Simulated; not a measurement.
# LaO6K2Re, PBE: a self-consistent calculation at fixed positions

Program: an electronic-structure code (development build), plane waves with its own PAW datasets. The cell is a known structure type with other elements put in, at an estimated volume. It was generated, and needn't be a real material.

## Input

Lengths are in Å, energies in eV and positions fractional. Keys for the starting density, mixing and convergence are left out.

```yaml
crystal:
  lattice:
    - [0.0, 4.262371, 4.262371]
    - [4.262371, 0.0, 4.262371]
    - [4.262371, 4.262371, 0.0]
  atoms:
    - { symbol: La, position: [0.5, 0.5, 0.5] }
    - { symbol: O, position: [0.75, 0.25, 0.25] }
    - { symbol: O, position: [0.25, 0.75, 0.25] }
    - { symbol: O, position: [0.25, 0.75, 0.75] }
    - { symbol: O, position: [0.75, 0.25, 0.75] }
    - { symbol: O, position: [0.25, 0.25, 0.75] }
    - { symbol: O, position: [0.75, 0.75, 0.25] }
    - { symbol: K, position: [0.25, 0.25, 0.25] }
    - { symbol: K, position: [0.75, 0.75, 0.75] }
    - { symbol: Re, position: [0.0, 0.0, 0.0] }
kpoints:
  mp_grid: { grid: [4, 4, 4], shift: [0.0, 0.0, 0.0] }
magnetization:
  spin_polarized: false
scf:
  occupations: { method: fermi_dirac }
  lower_state_search: "off"
hamiltonian:
  pseudopotentials: { kind: paw }
  xc: pbe
basis:
  ecutwfc: 420
```

## Result

- Free energy: -23599.4197 eV per cell, -2359.9420 eV per atom (its zero depends on the PAW datasets)
- Energy extrapolated to zero smearing: -23599.3863 eV per cell
- Valence electrons: 80
- k-points at the start of the run: 8
- Spin: not polarised

Electrons near each atom are the smooth valence density's integral over a sphere (radii in Å: La 1.40, O 0.95, K 1.40, Re 1.40). The spheres may overlap, only waves up to 11 Å⁻¹ are summed, and the values aren't ionic charges.

| Atom | Electrons |
|---|---|
| La 1 | 9.00 |
| O 2 | 5.61 |
| O 3 | 5.61 |
| O 4 | 5.61 |
| O 5 | 5.61 |
| O 6 | 5.61 |
| O 7 | 5.61 |
| K 8 | 7.84 |
| K 9 | 7.84 |
| Re 10 | 13.20 |

Long-wave Fourier components of the smooth valence density, as its integral over the cell times exp(-iG·r), in electrons:

| h k l | d, Å | Re | Im |
|---|---|---|---|
| 0 0 1 | 4.922 | 4.05 | 0.00 |
| 0 1 0 | 4.922 | 4.05 | 0.00 |
| 1 0 0 | 4.922 | 4.05 | 0.00 |
| 1 1 1 | 4.922 | 4.05 | 0.00 |
| 0 1 1 | 4.262 | 14.6 | 0.00 |
| 1 0 1 | 4.262 | 14.6 | 0.00 |
| 1 1 0 | 4.262 | 14.6 | 0.00 |
| 0 1 -1 | 3.014 | 13.2 | 0.00 |
| 1 0 -1 | 3.014 | 13.2 | 0.00 |
| 1 1 2 | 3.014 | 13.2 | 0.00 |
| 1 -1 0 | 3.014 | 13.2 | 0.00 |
| 1 2 1 | 3.014 | 13.2 | 0.00 |
| 2 1 1 | 3.014 | 13.2 | 0.00 |
| 0 1 2 | 2.570 | 3.52 | 0.00 |

This state isn't known to be the ground state.
